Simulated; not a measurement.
# Ca2F6, a composed functional: a self-consistent calculation at fixed positions

Program: an electronic-structure code (development build), plane waves with its own PAW datasets. The cell is a known structure type with other elements put in, at an estimated volume. It was generated, and needn't be a real material.

## Input

Lengths are in Å, energies in eV and positions fractional. Keys for the starting density, mixing and convergence are left out.

```yaml
crystal:
  lattice:
    - [5.125314, 0.0, 0.0]
    - [1.261191, 4.947845, 0.0]
    - [0.870498, 1.58327, 4.840226]
  atoms:
    - { symbol: Ca, position: [0.301, 0.378, 0.369] }
    - { symbol: Ca, position: [0.699, 0.622, 0.631] }
    - { symbol: F, position: [0.003, 0.2, 0.996] }
    - { symbol: F, position: [0.997, 0.8, 0.004] }
    - { symbol: F, position: [0.138, 0.814, 0.583] }
    - { symbol: F, position: [0.862, 0.186, 0.417] }
    - { symbol: F, position: [0.407, 0.206, 0.909] }
    - { symbol: F, position: [0.593, 0.794, 0.091] }
kpoints:
  mp_grid: { grid: [4, 4, 4], shift: [0.5, 0.5, 0.5] }
magnetization:
  spin_polarized: false
scf:
  occupations: { method: fermi_dirac }
  lower_state_search: "off"
hamiltonian:
  pseudopotentials: { kind: paw }
  xc: { exchange: rpbe, correlation: pbe }
basis:
  ecutwfc: 420
```

## Result

- Free energy: -8504.0633 eV per cell, -1063.0079 eV per atom (its zero depends on the PAW datasets)
- Energy extrapolated to zero smearing: -8503.9173 eV per cell
- Valence electrons: 62
- k-points at the start of the run: 32
- Spin: not polarised

Electrons near each atom are the smooth valence density's integral over a sphere (radii in Å: Ca 1.40, F 0.96). The spheres may overlap, only waves up to 11 Å⁻¹ are summed, and the values aren't ionic charges.

| Atom | Electrons |
|---|---|
| Ca 1 | 8.18 |
| Ca 2 | 8.18 |
| F 3 | 6.49 |
| F 4 | 6.49 |
| F 5 | 6.62 |
| F 6 | 6.62 |
| F 7 | 6.58 |
| F 8 | 6.58 |

Long-wave Fourier components of the smooth valence density, as its integral over the cell times exp(-iG·r), in electrons:

| h k l | d, Å | Re | Im |
|---|---|---|---|
| 1 0 0 | 4.945 | 5.87 | 0.00 |
| 0 0 1 | 4.840 | 2.48 | 0.00 |
| 0 1 0 | 4.703 | 1.91 | 0.00 |
| 0 1 1 | 4.063 | 3.28 | 0.00 |
| 1 1 0 | 3.821 | 0.47 | 0.00 |
| 1 0 1 | 3.632 | -1.27 | 0.00 |
| 1 1 1 | 3.625 | -7.84 | 0.00 |
| 1 0 -1 | 3.308 | -0.09 | 0.00 |
| 1 -1 0 | 3.105 | 12.0 | 0.00 |
| 0 1 -1 | 2.946 | 12.1 | 0.00 |
| 1 -1 -1 | 2.808 | -9.64 | 0.00 |
| 1 1 -1 | 2.615 | -10.7 | 0.00 |
| 0 1 2 | 2.490 | 29.7 | 0.00 |
| 2 0 0 | 2.473 | 4.09 | 0.00 |

This state isn't known to be the ground state.
